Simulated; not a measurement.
# TmH, r2SCAN: a self-consistent calculation at fixed positions

Program: an electronic-structure code (development build), plane waves with its own PAW datasets. The cell is a known structure type with other elements put in, at an estimated volume. It was generated, and needn't be a real material.

## Input

Lengths are in Å, energies in eV and positions fractional. Keys for the starting density, mixing and convergence are left out.

```yaml
crystal:
  lattice:
    - [3.055596, 0.0, 0.0]
    - [0.0, 3.055596, 0.0]
    - [0.0, 0.0, 3.055596]
  atoms:
    - { symbol: Tm, position: [0.5, 0.5, 0.5] }
    - { symbol: H, position: [0.0, 0.0, 0.0] }
kpoints:
  mp_grid: { grid: [6, 6, 6], shift: [0.5, 0.5, 0.5] }
magnetization:
  spin_polarized: false
scf:
  occupations: { method: cold, width: 0.0272 }
  lower_state_search: standard
hamiltonian:
  pseudopotentials: { kind: paw }
  xc: r2scan
basis:
  ecutwfc: 500
```

## Result

- Free energy: -12937.7679 eV per cell, -6468.8839 eV per atom (its zero depends on the PAW datasets)
- Energy extrapolated to zero smearing: -12937.7686 eV per cell
- Valence electrons: 24
- k-points at the start of the run: 10
- Spin: not polarised

Electrons near each atom are the smooth valence density's integral over a sphere (radii in Å: Tm 1.40, H 0.66). The spheres may overlap, only waves up to 11 Å⁻¹ are summed, and the values aren't ionic charges.

| Atom | Electrons |
|---|---|
| Tm 1 | 21.04 |
| H 2 | 0.57 |

Long-wave Fourier components of the smooth valence density, as its integral over the cell times exp(-iG·r), in electrons:

| h k l | d, Å | Re | Im |
|---|---|---|---|
| 0 0 1 | 3.056 | -15.3 | 0.00 |
| 0 1 0 | 3.056 | -15.3 | 0.00 |
| 1 0 0 | 3.056 | -15.3 | 0.00 |
| 0 1 1 | 2.161 | 13.1 | 0.00 |
| 0 1 -1 | 2.161 | 13.1 | 0.00 |
| 1 0 1 | 2.161 | 13.1 | 0.00 |
| 1 0 -1 | 2.161 | 13.1 | 0.00 |
| 1 1 0 | 2.161 | 13.1 | 0.00 |
| 1 -1 0 | 2.161 | 13.1 | 0.00 |
| 1 1 1 | 1.764 | -9.93 | 0.00 |
| 1 1 -1 | 1.764 | -9.93 | 0.00 |
| 1 -1 1 | 1.764 | -9.93 | 0.00 |
| 1 -1 -1 | 1.764 | -9.93 | 0.00 |
| 0 0 2 | 1.528 | 8.66 | 0.00 |

This state isn't known to be the ground state.
